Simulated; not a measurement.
# Br4Be2, revPBE: a self-consistent calculation at fixed positions

Program: an electronic-structure code (development build), plane waves with its own PAW datasets. The cell is strained, with displaced atoms. It was generated, and needn't be a real material.

## Input

Lengths are in Å, energies in eV and positions fractional. Keys for the starting density, mixing and convergence are left out.

```yaml
crystal:
  lattice:
    - [-0.105921, -0.042633, 5.378028]
    - [5.376114, -0.064217, -0.106418]
    - [2.681027, 5.155639, -2.782237]
  atoms:
    - { symbol: Br, position: [0.105051, 0.09383, 0.20908] }
    - { symbol: Br, position: [0.871204, 0.889303, 0.774177] }
    - { symbol: Br, position: [0.384411, 0.316849, 0.778112] }
    - { symbol: Br, position: [0.614269, 0.68291, 0.209733] }
    - { symbol: Be, position: [0.254017, 0.00683, 0.001289] }
    - { symbol: Be, position: [0.739808, 0.010153, 0.987206] }
kpoints:
  mp_grid: { grid: [4, 4, 4], shift: [0.0, 0.5, 0.5] }
magnetization:
  spin_polarized: false
scf:
  occupations: { method: methfessel_paxton, width: 0.0215 }
  lower_state_search: "off"
hamiltonian:
  pseudopotentials: { kind: paw }
  xc: revpbe
basis:
  ecutwfc: 420
```

## Result

- Free energy: -11342.9204 eV per cell, -1890.4867 eV per atom (its zero depends on the PAW datasets)
- Energy extrapolated to zero smearing: -11342.9204 eV per cell
- Valence electrons: 32
- k-points at the start of the run: 32
- Spin: not polarised

Electrons near each atom are the smooth valence density's integral over a sphere (radii in Å: Br 1.40, Be 1.31). The spheres may overlap, only waves up to 11 Å⁻¹ are summed, and the values aren't ionic charges.

| Atom | Electrons |
|---|---|
| Br 1 | 6.32 |
| Br 2 | 6.24 |
| Br 3 | 6.30 |
| Br 4 | 6.27 |
| Be 5 | 2.68 |
| Be 6 | 2.85 |

Long-wave Fourier components of the smooth valence density, as its integral over the cell times exp(-iG·r), in electrons:

| h k l | d, Å | Re | Im |
|---|---|---|---|
| 0 0 1 | 5.165 | 6.86 | 0.30 |
| 0 1 0 | 4.814 | 6.22 | 0.33 |
| 1 0 -1 | 4.800 | 0.02 | 0.44 |
| 1 0 0 | 4.736 | -0.19 | 0.54 |
| 0 1 1 | 4.720 | 6.02 | -0.13 |
| 1 -1 -1 | 3.877 | 0.65 | 0.00 |
| 1 1 0 | 3.726 | -0.90 | 0.21 |
| 1 -1 0 | 3.109 | 11.6 | 0.17 |
| 1 -1 -2 | 3.092 | -11.3 | 0.90 |
| 1 1 -1 | 3.063 | 11.1 | 0.29 |
| 1 1 1 | 2.982 | -10.9 | -1.17 |
| 0 1 -1 | 2.931 | -0.37 | 0.10 |
| 1 0 -2 | 2.921 | -0.01 | -0.04 |
| 1 0 1 | 2.878 | -0.18 | -0.24 |

This state isn't known to be the ground state.
